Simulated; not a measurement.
# Ca2F4, r2SCAN: a self-consistent calculation at fixed positions

Program: an electronic-structure code (development build), plane waves with its own PAW datasets. The cell is strained, with displaced atoms. It was generated, and needn't be a real material.

## Input

Lengths are in Å, energies in eV and positions fractional. Keys for the starting density, mixing and convergence are left out.

```yaml
crystal:
  lattice:
    - [-2.697056, -0.063148, 2.712182]
    - [2.707246, 0.029291, 2.722372]
    - [0.092439, 5.17245, -0.033857]
  atoms:
    - { symbol: Ca, position: [0.001306, 0.981267, 0.520244] }
    - { symbol: Ca, position: [0.502757, 0.49667, 0.986106] }
    - { symbol: F, position: [0.003238, 0.498335, 0.239148] }
    - { symbol: F, position: [0.496162, 0.992648, 0.74467] }
    - { symbol: F, position: [0.973191, 0.517911, 0.77123] }
    - { symbol: F, position: [0.469742, 0.981744, 0.24248] }
kpoints:
  mp_grid: { grid: [5, 5, 4], shift: [0.5, 0.5, 0.0] }
magnetization:
  spin_polarized: false
scf:
  occupations: { method: fermi_dirac, width: 0.0315 }
  lower_state_search: "off"
hamiltonian:
  pseudopotentials: { kind: paw }
  xc: r2scan
basis:
  ecutwfc: 500
```

## Result

- Free energy: -6895.7515 eV per cell, -1149.2919 eV per atom (its zero depends on the PAW datasets)
- Energy extrapolated to zero smearing: -6895.7515 eV per cell
- Valence electrons: 48
- k-points at the start of the run: 51
- Spin: not polarised

Electrons near each atom are the smooth valence density's integral over a sphere (radii in Å: Ca 1.40, F 0.96). The spheres may overlap, only waves up to 11 Å⁻¹ are summed, and the values aren't ionic charges.

| Atom | Electrons |
|---|---|
| Ca 1 | 8.60 |
| Ca 2 | 8.68 |
| F 3 | 6.77 |
| F 4 | 6.81 |
| F 5 | 6.81 |
| F 6 | 6.77 |

Long-wave Fourier components of the smooth valence density, as its integral over the cell times exp(-iG·r), in electrons:

| h k l | d, Å | Re | Im |
|---|---|---|---|
| 0 0 1 | 5.170 | 1.47 | 1.54 |
| 0 1 0 | 3.839 | -0.06 | 2.27 |
| 1 0 0 | 3.823 | 0.02 | -0.35 |
| 1 0 -1 | 3.125 | -8.58 | 0.20 |
| 0 1 1 | 3.106 | -13.0 | -0.36 |
| 0 1 -1 | 3.059 | -12.1 | -1.01 |
| 1 0 1 | 3.025 | -12.3 | 0.21 |
| 1 1 0 | 2.717 | -10.5 | -1.61 |
| 1 -1 0 | 2.701 | -10.5 | -2.43 |
| 0 0 2 | 2.585 | -10.4 | -0.56 |
| 1 -1 -1 | 2.429 | -2.05 | -0.97 |
| 1 1 -1 | 2.418 | -0.10 | -1.37 |
| 1 1 1 | 2.393 | -1.80 | 0.23 |
| 1 -1 1 | 2.360 | 0.16 | 1.34 |

This state isn't known to be the ground state.
